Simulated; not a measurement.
# Rh2, PBE: a self-consistent calculation at fixed positions

Program: an electronic-structure code (development build), plane waves with its own PAW datasets. The system is an isolated atom, molecule or cluster in a periodic box.

## Input

Lengths are in Å, energies in eV and positions fractional. Keys for the starting density, mixing and convergence are left out.

```yaml
crystal:
  lattice:
    - [9.386604, 0.0, 0.0]
    - [0.0, 8.016721, 0.0]
    - [0.0, 0.0, 6.385934]
  atoms:
    - { symbol: Rh, position: [0.597006, 0.282347, 0.418632] }
    - { symbol: Rh, position: [0.825032, 0.613033, 0.345163] }
kpoints:
  mp_grid: { grid: [1, 1, 1], shift: [0.0, 0.0, 0.0] }
magnetization:
  spin_polarized: false
scf:
  occupations: { method: fermi_dirac }
  lower_state_search: "off"
hamiltonian:
  pseudopotentials: { kind: paw }
  xc: pbe
basis:
  ecutwfc: 420
```

## Result

- Free energy: -12794.8965 eV per cell, -6397.4483 eV per atom (its zero depends on the PAW datasets)
- Energy extrapolated to zero smearing: -12794.4873 eV per cell
- Valence electrons: 34
- k-points at the start of the run: 1
- Spin: not polarised

Electrons near each atom are the smooth valence density's integral over a sphere (radii in Å: Rh 1.40). The spheres may overlap, only waves up to 11 Å⁻¹ are summed, and the values aren't ionic charges.

| Atom | Electrons |
|---|---|
| Rh 1 | 15.67 |
| Rh 2 | 15.67 |

Long-wave Fourier components of the smooth valence density, as its integral over the cell times exp(-iG·r), in electrons:

| h k l | d, Å | Re | Im |
|---|---|---|---|
| 1 0 0 | 9.387 | -5.91 | 23.6 |
| 0 1 0 | 8.017 | -15.2 | -5.20 |
| 0 0 1 | 6.386 | -21.7 | -19.9 |
| 1 1 0 | 6.096 | -2.87 | 4.44 |
| 1 -1 0 | 6.096 | -2.38 | -28.4 |
| 1 0 1 | 5.280 | 21.3 | -14.1 |
| 1 0 -1 | 5.280 | -8.07 | -14.9 |
| 0 1 1 | 4.995 | 9.40 | 17.2 |
| 0 1 -1 | 4.995 | 7.79 | -3.42 |
| 2 0 0 | 4.693 | -3.49 | -1.86 |
| 1 1 1 | 4.410 | -1.32 | 0.34 |
| 1 1 -1 | 4.410 | -1.80 | -10.6 |
| 1 -1 1 | 4.410 | -14.1 | 18.2 |
| 1 -1 -1 | 4.410 | 19.8 | 18.3 |

This state isn't known to be the ground state.
